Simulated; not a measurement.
# NbC2, PBE: a self-consistent calculation at fixed positions

Program: an electronic-structure code (development build), plane waves with its own PAW datasets. The cell is a known structure type with other elements put in, at an estimated volume. It was generated, and needn't be a real material.

## Input

Lengths are in Å, energies in eV and positions fractional. Keys for the starting density, mixing and convergence are left out.

```yaml
crystal:
  lattice:
    - [1.58326245, 2.74228619, 0.0]
    - [-1.58326245, 2.74228619, 0.0]
    - [0.0, 0.0, 3.22810807]
  atoms:
    - { symbol: Nb, position: [0.0, 0.0, 0.0] }
    - { symbol: C, position: [0.33333, 0.33333, 0.5] }
    - { symbol: C, position: [0.66667, 0.66666, 0.5] }
kpoints:
  mp_grid: { grid: [7, 7, 6], shift: [0.0, 0.0, 0.5] }
magnetization:
  spin_polarized: false
scf:
  occupations: { method: gaussian, width: 0.0304 }
  lower_state_search: "off"
hamiltonian:
  pseudopotentials: { kind: paw }
  xc: pbe
basis:
  ecutwfc: 420
```

## Result

- Free energy: -5050.3185 eV per cell, -1683.4395 eV per atom (its zero depends on the PAW datasets)
- Energy extrapolated to zero smearing: -5050.3172 eV per cell
- Valence electrons: 21
- k-points at the start of the run: 24
- Spin: not polarised

Electrons near each atom are the smooth valence density's integral over a sphere (radii in Å: Nb 1.40, C 1.06). The spheres may overlap, only waves up to 11 Å⁻¹ are summed, and the values aren't ionic charges.

| Atom | Electrons |
|---|---|
| Nb 1 | 11.57 |
| C 2 | 3.87 |
| C 3 | 3.87 |

Long-wave Fourier components of the smooth valence density, as its integral over the cell times exp(-iG·r), in electrons:

| h k l | d, Å | Re | Im |
|---|---|---|---|
| 0 0 1 | 3.228 | 2.43 | 0.00 |
| 0 1 0 | 2.742 | 4.02 | 0.00 |
| 1 0 0 | 2.742 | 4.02 | 0.00 |
| 1 1 0 | 2.742 | 4.02 | 0.00 |
| 0 1 1 | 2.090 | 5.28 | 0.00 |
| 0 1 -1 | 2.090 | 5.28 | 0.00 |
| 1 0 1 | 2.090 | 5.28 | 0.00 |
| 1 0 -1 | 2.090 | 5.28 | 0.00 |
| 1 1 1 | 2.090 | 5.28 | 0.00 |
| 1 1 -1 | 2.090 | 5.28 | 0.00 |
| 0 0 2 | 1.614 | 3.25 | 0.00 |
| 1 2 0 | 1.583 | 3.31 | 0.00 |
| 1 -1 0 | 1.583 | 3.31 | 0.00 |
| 2 1 0 | 1.583 | 3.31 | 0.00 |

This state isn't known to be the ground state.
